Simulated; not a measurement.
# NaBr6YCs2, PBE: a self-consistent calculation at fixed positions

Program: an electronic-structure code (development build), plane waves with its own PAW datasets. The cell is a slab in vacuum. It was generated, and needn't be a real material.

## Input

Lengths are in Å, energies in eV and positions fractional. Keys for the starting density, mixing and convergence are left out.

```yaml
crystal:
  lattice:
    - [8.197617, 0.0, 0.0]
    - [0.026715, -8.182933, 0.0]
    - [0.0, 0.0, 16.270245]
  atoms:
    - { symbol: Na, position: [0.121423, 0.124733, 0.266276] }
    - { symbol: Br, position: [0.876416, 0.874464, 0.268756] }
    - { symbol: Br, position: [0.8713, 0.388453, 0.26719] }
    - { symbol: Br, position: [0.376408, 0.373747, 0.269569] }
    - { symbol: Br, position: [0.374305, 0.87373, 0.267759] }
    - { symbol: Br, position: [0.126083, 0.12597, 0.087979] }
    - { symbol: Br, position: [0.62153, 0.615254, 0.096362] }
    - { symbol: "Y", position: [0.622041, 0.628643, 0.269915] }
    - { symbol: Cs, position: [0.623101, 0.12591, 0.091945] }
    - { symbol: Cs, position: [0.127692, 0.618013, 0.089096] }
kpoints:
  mp_grid: { grid: [3, 3, 1], shift: [0.0, 0.0, 0.0] }
magnetization:
  spin_polarized: false
scf:
  occupations: { method: gaussian, width: 0.1152 }
  lower_state_search: "off"
hamiltonian:
  pseudopotentials: { kind: paw }
  xc: pbe
basis:
  ecutwfc: 420
```

## Result

- Free energy: -33392.4312 eV per cell, -3339.2431 eV per atom (its zero depends on the PAW datasets)
- Energy extrapolated to zero smearing: -33392.4312 eV per cell
- Valence electrons: 80
- k-points at the start of the run: 5
- Spin: not polarised

Electrons near each atom are the smooth valence density's integral over a sphere (radii in Å: Na 1.40, Br 1.40, Y 1.40, Cs 1.40). The spheres may overlap, only waves up to 11 Å⁻¹ are summed, and the values aren't ionic charges.

| Atom | Electrons |
|---|---|
| Na 1 | 8.21 |
| Br 2 | 6.07 |
| Br 3 | 6.08 |
| Br 4 | 6.07 |
| Br 5 | 6.08 |
| Br 6 | 6.05 |
| Br 7 | 6.07 |
| Y 8 | 8.66 |
| Cs 9 | 6.66 |
| Cs 10 | 6.66 |

Long-wave Fourier components of the smooth valence density, as its integral over the cell times exp(-iG·r), in electrons:

| h k l | d, Å | Re | Im |
|---|---|---|---|
| 0 0 1 | 16.270 | 20.4 | -63.3 |
| 1 0 0 | 8.198 | -0.96 | 0.41 |
| 0 1 0 | 8.183 | -1.37 | 0.58 |
| 0 0 2 | 8.135 | -30.8 | -15.5 |
| 1 0 1 | 7.321 | 1.05 | 0.41 |
| 1 0 -1 | 7.321 | -0.52 | -1.69 |
| 0 1 1 | 7.310 | 0.86 | 0.32 |
| 0 1 -1 | 7.310 | -0.99 | -2.05 |
| 1 1 0 | 5.801 | 0.11 | -14.9 |
| 1 -1 0 | 5.782 | 14.9 | -0.21 |
| 1 0 2 | 5.774 | 0.57 | -1.04 |
| 1 0 -2 | 5.774 | 1.09 | -1.14 |
| 0 1 2 | 5.769 | -0.20 | -1.12 |
| 0 1 -2 | 5.769 | 1.37 | -1.46 |

This state isn't known to be the ground state.
